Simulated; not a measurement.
# S2Sn, a composed functional: a self-consistent calculation at fixed positions

Program: an electronic-structure code (development build), plane waves with its own PAW datasets. The cell is a crystal's, with a point defect. It was generated, and needn't be a real material.

## Input

Lengths are in Å, energies in eV and positions fractional. Keys for the starting density, mixing and convergence are left out.

```yaml
crystal:
  lattice:
    - [1.857763, 3.13092, 0.02454]
    - [-1.776255, 3.083861, 0.007944]
    - [0.023648, 0.026725, 5.083996]
  atoms:
    - { symbol: S, position: [0.927014, 0.057082, 0.984466] }
    - { symbol: Sn, position: [0.638212, 0.673459, 0.327343] }
    - { symbol: S, position: [0.421389, 0.303497, 0.730796] }
kpoints:
  mp_grid: { grid: [6, 6, 4], shift: [0.5, 0.5, 0.5] }
magnetization:
  spin_polarized: false
scf:
  occupations: { method: gaussian, width: 0.0472 }
  lower_state_search: "off"
hamiltonian:
  pseudopotentials: { kind: paw }
  xc:
    exchange: { pbe: { weight: 1.0, kappa: 0.626, mu: 0.1331 } }
    correlation: lyp
basis:
  ecutwfc: 420
```

## Result

- Free energy: -7711.8576 eV per cell, -2570.6192 eV per atom (its zero depends on the PAW datasets)
- Energy extrapolated to zero smearing: -7711.8567 eV per cell
- Valence electrons: 26
- k-points at the start of the run: 72
- Spin: not polarised

Electrons near each atom are the smooth valence density's integral over a sphere (radii in Å: S 1.32, Sn 1.40). The spheres may overlap, only waves up to 11 Å⁻¹ are summed, and the values aren't ionic charges.

| Atom | Electrons |
|---|---|
| S 1 | 5.50 |
| Sn 2 | 12.22 |
| S 3 | 5.43 |

Long-wave Fourier components of the smooth valence density, as its integral over the cell times exp(-iG·r), in electrons:

| h k l | d, Å | Re | Im |
|---|---|---|---|
| 0 0 1 | 5.084 | -1.35 | -5.03 |
| 1 0 0 | 3.172 | -5.48 | 6.41 |
| 1 1 0 | 3.107 | -0.87 | -4.78 |
| 0 1 0 | 3.101 | -2.20 | 3.89 |
| 1 0 1 | 2.707 | 10.4 | 0.94 |
| 1 0 -1 | 2.675 | -1.51 | -4.07 |
| 1 1 1 | 2.663 | -4.64 | 5.39 |
| 0 1 -1 | 2.651 | -4.12 | -5.93 |
| 0 1 1 | 2.644 | 11.1 | -1.01 |
| 1 1 -1 | 2.639 | 11.2 | 0.80 |
| 0 0 2 | 2.542 | -3.89 | 5.55 |
| 1 0 2 | 1.996 | 0.04 | -3.89 |
| 1 1 2 | 1.977 | 6.13 | 0.57 |
| 1 0 -2 | 1.971 | 6.47 | 0.92 |

This state isn't known to be the ground state.
